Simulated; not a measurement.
# Co2La2Ge2, PBE: a self-consistent calculation at fixed positions

Program: an electronic-structure code (development build), plane waves with its own PAW datasets. The cell is disordered. It was generated, and needn't be a real material.

## Input

Lengths are in Å, energies in eV and positions fractional. Keys for the starting density, mixing and convergence are left out.

```yaml
crystal:
  lattice:
    - [5.768344, -0.273234, -0.043219]
    - [-0.479606, 4.552154, -0.627418]
    - [0.37036, -0.045455, 4.844213]
  atoms:
    - { symbol: Co, position: [0.207847, 0.600602, 0.294686] }
    - { symbol: Co, position: [0.219623, 0.129047, 0.401836] }
    - { symbol: La, position: [0.523749, 0.412353, 0.846775] }
    - { symbol: La, position: [0.054447, 0.807878, 0.842282] }
    - { symbol: Ge, position: [0.837902, 0.208475, 0.239161] }
    - { symbol: Ge, position: [0.554508, 0.891564, 0.460849] }
kpoints:
  mp_grid: { grid: [3, 4, 4], shift: [0.5, 0.0, 0.5] }
magnetization:
  spin_polarized: false
scf:
  occupations: { method: fermi_dirac }
  lower_state_search: "off"
hamiltonian:
  pseudopotentials: { kind: paw }
  xc: pbe
basis:
  ecutwfc: 420
```

## Result

- Free energy: -31342.8522 eV per cell, -5223.8087 eV per atom (its zero depends on the PAW datasets)
- Energy extrapolated to zero smearing: -31342.7409 eV per cell
- Valence electrons: 84
- k-points at the start of the run: 24
- Spin: not polarised

Electrons near each atom are the smooth valence density's integral over a sphere (radii in Å: Co 1.39, La 1.40, Ge 1.40). The spheres may overlap, only waves up to 11 Å⁻¹ are summed, and the values aren't ionic charges.

| Atom | Electrons |
|---|---|
| Co 1 | 16.87 |
| Co 2 | 16.82 |
| La 3 | 8.33 |
| La 4 | 8.37 |
| Ge 5 | 13.11 |
| Ge 6 | 13.23 |

Long-wave Fourier components of the smooth valence density, as the integral over the cell of the density times exp(-iG·r), in electrons:

| h k l | d, Å | Re | Im |
|---|---|---|---|
| 1 0 0 | 5.704 | 1.45 | -17.0 |
| 0 0 1 | 4.796 | -19.2 | -26.1 |
| 0 1 0 | 4.521 | 7.02 | -3.13 |
| 1 -1 0 | 3.814 | -7.86 | 9.18 |
| 1 0 1 | 3.760 | -2.93 | 3.08 |
| 1 0 -1 | 3.588 | 16.5 | 19.5 |
| 0 1 -1 | 3.555 | -5.61 | 1.33 |
| 1 1 0 | 3.322 | 4.69 | 0.71 |
| 1 -1 1 | 3.237 | 19.8 | 6.12 |
| 0 1 1 | 3.076 | -20.2 | -1.48 |
| 2 0 0 | 2.852 | -12.6 | -11.7 |
| 1 1 -1 | 2.837 | 18.7 | 12.5 |
| 1 -1 -1 | 2.784 | -16.7 | -20.0 |
| 1 1 1 | 2.636 | 14.7 | 6.81 |

This state isn't known to be the ground state. Spin polarisation was switched off, and a magnetic state may lie much lower.
